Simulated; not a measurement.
# Yb4In2Sb4, r2SCAN: a self-consistent calculation at fixed positions

Program: an electronic-structure code (development build), plane waves with its own PAW datasets. The cell is a known structure type with other elements put in, at an estimated volume. It was generated, and needn't be a real material.

## Input

Lengths are in Å, energies in eV and positions fractional. Keys for the starting density, mixing and convergence are left out.

```yaml
crystal:
  lattice:
    - [7.52870431, 0.0, 0.0]
    - [0.0, 7.52870431, 0.0]
    - [0.0, 0.0, 4.49996511]
  atoms:
    - { symbol: Yb, position: [0.17477, 0.67477, 0.5] }
    - { symbol: Yb, position: [0.32523, 0.17477, 0.5] }
    - { symbol: Yb, position: [0.82523, 0.32523, 0.5] }
    - { symbol: Yb, position: [0.67477, 0.82523, 0.5] }
    - { symbol: In, position: [0.0, 0.0, 0.0] }
    - { symbol: In, position: [0.5, 0.5, 0.0] }
    - { symbol: Sb, position: [0.377, 0.877, 0.0] }
    - { symbol: Sb, position: [0.123, 0.377, 0.0] }
    - { symbol: Sb, position: [0.623, 0.123, 0.0] }
    - { symbol: Sb, position: [0.877, 0.623, 0.0] }
kpoints:
  mp_grid: { grid: [3, 3, 4], shift: [0.5, 0.5, 0.5] }
magnetization:
  spin_polarized: true
scf:
  occupations: { method: methfessel_paxton, width: 0.026 }
hamiltonian:
  pseudopotentials: { kind: paw }
  xc: r2scan
basis:
  ecutwfc: 500
```

## Result

- Free energy: -92449.9121 eV per cell, -9244.9912 eV per atom (its zero depends on the PAW datasets)
- Energy extrapolated to zero smearing: -92449.9122 eV per cell
- Valence electrons: 182
- k-points at the start of the run: 6
- Spin: collinear
- Total spin moment of the cell: about 0.9 μB

Electrons near each atom are the smooth valence density's integral over a sphere (radii in Å: Yb 1.40, In 1.40, Sb 1.40). The spheres may overlap, only waves up to 11 Å⁻¹ are summed, and the values aren't ionic charges. The spin moments are the program's own, from other spheres that don't overlap.

| Atom | Electrons | Spin moment, μB |
|---|---|---|
| Yb 1 | 22.08 | 0.10 |
| Yb 2 | 22.08 | 0.10 |
| Yb 3 | 22.08 | 0.10 |
| Yb 4 | 22.08 | 0.10 |
| In 5 | 11.51 | 0.01 |
| In 6 | 11.51 | 0.01 |
| Sb 7 | 13.38 | 0.01 |
| Sb 8 | 13.38 | 0.01 |
| Sb 9 | 13.38 | 0.01 |
| Sb 10 | 13.38 | 0.01 |

Long-wave Fourier components of the smooth valence density, as its integral over the cell times exp(-iG·r), in electrons:

| h k l | d, Å | Re | Im |
|---|---|---|---|
| 1 1 0 | 5.324 | -21.2 | 0.00 |
| 1 -1 0 | 5.324 | -21.2 | 0.00 |
| 0 0 1 | 4.500 | -13.0 | 0.00 |
| 0 2 0 | 3.764 | -24.1 | 0.00 |
| 2 0 0 | 3.764 | -24.1 | 0.00 |
| 1 1 1 | 3.437 | 11.3 | 0.00 |
| 1 1 -1 | 3.437 | 11.3 | 0.00 |
| 1 -1 1 | 3.437 | 11.3 | 0.00 |
| 1 -1 -1 | 3.437 | 11.3 | 0.00 |
| 1 2 0 | 3.367 | -23.3 | 0.00 |
| 1 -2 0 | 3.367 | 23.3 | 0.00 |
| 2 1 0 | 3.367 | 23.3 | 0.00 |
| 2 -1 0 | 3.367 | -23.3 | 0.00 |
| 0 2 1 | 2.887 | 53.0 | 0.00 |

This state isn't known to be the ground state.
